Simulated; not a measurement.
# Cs2NaVCl6, r2SCAN: a self-consistent calculation at fixed positions

Program: an electronic-structure code (development build), plane waves with its own PAW datasets. The cell is disordered. It was generated, and needn't be a real material.

## Input

Lengths are in Å, energies in eV and positions fractional. Keys for the starting density, mixing and convergence are left out.

```yaml
crystal:
  lattice:
    - [6.576654, -0.350345, -0.337279]
    - [0.340693, 6.280207, 1.417552]
    - [0.148276, 0.405134, 7.29717]
  atoms:
    - { symbol: Cs, position: [0.571486, 0.14851, 0.120302] }
    - { symbol: Cs, position: [0.795697, 0.742475, 0.774138] }
    - { symbol: Na, position: [0.34116, 0.597363, 0.279881] }
    - { symbol: V, position: [0.865532, 0.65129, 0.30073] }
    - { symbol: Cl, position: [0.426536, 0.347334, 0.661604] }
    - { symbol: Cl, position: [0.145428, 0.195909, 0.460254] }
    - { symbol: Cl, position: [0.01413, 0.238217, 0.763665] }
    - { symbol: Cl, position: [0.737335, 0.257284, 0.524435] }
    - { symbol: Cl, position: [0.27136, 0.54942, 0.861643] }
    - { symbol: Cl, position: [0.039464, 0.364733, 0.122719] }
kpoints:
  mp_grid: { grid: [3, 3, 3], shift: [0.5, 0.0, 0.0] }
magnetization:
  spin_polarized: false
scf:
  occupations: { method: fermi_dirac }
  lower_state_search: "off"
hamiltonian:
  pseudopotentials: { kind: paw }
  xc: r2scan
basis:
  ecutwfc: 500
```

## Result

- Free energy: -22278.8869 eV per cell, -2227.8887 eV per atom (its zero depends on the PAW datasets)
- Energy extrapolated to zero smearing: -22278.7260 eV per cell
- Valence electrons: 82
- k-points at the start of the run: 14
- Spin: not polarised

Electrons near each atom are the smooth valence density's integral over a sphere (radii in Å: Cs 1.40, Na 1.40, V 1.40, Cl 1.28). The spheres may overlap, only waves up to 11 Å⁻¹ are summed, and the values aren't ionic charges.

| Atom | Electrons |
|---|---|
| Cs 1 | 6.69 |
| Cs 2 | 6.69 |
| Na 3 | 8.20 |
| V 4 | 11.55 |
| Cl 5 | 6.18 |
| Cl 6 | 6.19 |
| Cl 7 | 6.23 |
| Cl 8 | 6.21 |
| Cl 9 | 6.22 |
| Cl 10 | 6.21 |

Long-wave Fourier components of the smooth valence density, as the integral over the cell of the density times exp(-iG·r), in electrons:

| h k l | d, Å | Re | Im |
|---|---|---|---|
| 0 0 1 | 7.025 | -5.38 | -5.53 |
| 1 0 0 | 6.591 | 8.02 | 1.68 |
| 0 1 0 | 6.199 | -20.6 | -10.2 |
| 0 1 1 | 5.449 | 7.94 | 9.88 |
| 1 0 -1 | 4.886 | -2.71 | -1.71 |
| 1 0 1 | 4.731 | 0.20 | -4.28 |
| 1 -1 0 | 4.518 | 4.25 | 6.73 |
| 1 1 0 | 4.513 | -8.25 | 7.68 |
| 1 -1 -1 | 4.254 | -2.27 | -2.32 |
| 1 1 1 | 4.147 | -3.47 | 9.68 |
| 0 1 -1 | 4.121 | -8.68 | -1.63 |
| 1 1 -1 | 3.523 | -3.60 | -1.15 |
| 0 0 2 | 3.513 | -16.4 | 3.17 |
| 0 1 2 | 3.495 | -3.78 | -21.5 |

This state isn't known to be the ground state.
